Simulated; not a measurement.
# InTlSe2, Hartree-Fock: a self-consistent calculation at fixed positions

Program: an electronic-structure code (development build), plane waves with its own PAW datasets. The cell is a known structure type with other elements put in, then strained and with its atoms displaced. It was generated, and needn't be a real material.

## Input

Lengths are in Å, energies in eV and positions fractional. Keys for the starting density, mixing and convergence are left out.

```yaml
crystal:
  lattice:
    - [0.02782, -1.965215, 3.35397]
    - [0.844793, -1.723718, -3.344916]
    - [7.660301, 0.12967, 0.143853]
  atoms:
    - { symbol: In, position: [0.473198, 0.987917, 0.501072] }
    - { symbol: Tl, position: [0.005297, 0.020214, 0.992421] }
    - { symbol: Se, position: [0.760749, 0.554489, 0.686005] }
    - { symbol: Se, position: [0.225106, 0.457039, 0.29453] }
kpoints:
  mp_grid: { grid: [3, 3, 1], shift: [0, 0, 0] }
magnetization:
  spin_polarized: false
scf:
  occupations: { method: methfessel_paxton, width: 0.0473 }
hamiltonian:
  pseudopotentials: { kind: paw }
  xc: hf
basis:
  ecutwfc: 420
```

## Result

The hybrid ran on the mesh above. Its free energy and density were then corrected to a 6×6×3 mesh, by adding the change that a PBE run showed between the two meshes.

- Free energy: -27711.4896 eV per cell, -6927.8724 eV per atom (its zero depends on the PAW datasets)
- Valence electrons: 58
- k-points at the start of the run: 5
- Spin: not polarised

Electrons near each atom are the smooth valence density's integral over a sphere (radii in Å: In 1.40, Tl 1.40, Se 1.40). The spheres may overlap, only waves up to 11 Å⁻¹ are summed, and the values aren't ionic charges.

| Atom | Electrons |
|---|---|
| In 1 | 11.43 |
| Tl 2 | 11.21 |
| Se 3 | 15.32 |
| Se 4 | 15.26 |

Long-wave Fourier components of the smooth valence density, as the integral over the cell of the density times exp(-iG·r), in electrons:

| h k l | d, Å | Re | Im |
|---|---|---|---|
| 0 0 1 | 7.442 | -10.1 | -0.02 |
| 0 0 2 | 3.721 | -1.99 | -1.63 |
| 1 -1 0 | 3.357 | 4.07 | 0.33 |
| 1 0 0 | 3.286 | 2.24 | -1.48 |
| 0 1 1 | 3.230 | 0.32 | -1.11 |
| 0 1 0 | 3.198 | -6.55 | 0.46 |
| 1 -1 -1 | 3.191 | -7.31 | 0.68 |
| 1 0 1 | 3.174 | -6.89 | -0.95 |
| 1 -1 1 | 2.944 | 32.6 | 4.23 |
| 1 0 -1 | 2.863 | 32.8 | 0.40 |
| 0 1 2 | 2.773 | 32.6 | 1.91 |
| 0 1 -1 | 2.714 | 11.5 | -2.86 |
| 1 0 2 | 2.653 | 10.1 | 1.14 |
| 1 -1 -2 | 2.637 | 8.75 | -1.12 |

A later search on this cell and these settings reached a state 13 meV per atom lower, so the state above isn't the ground state.
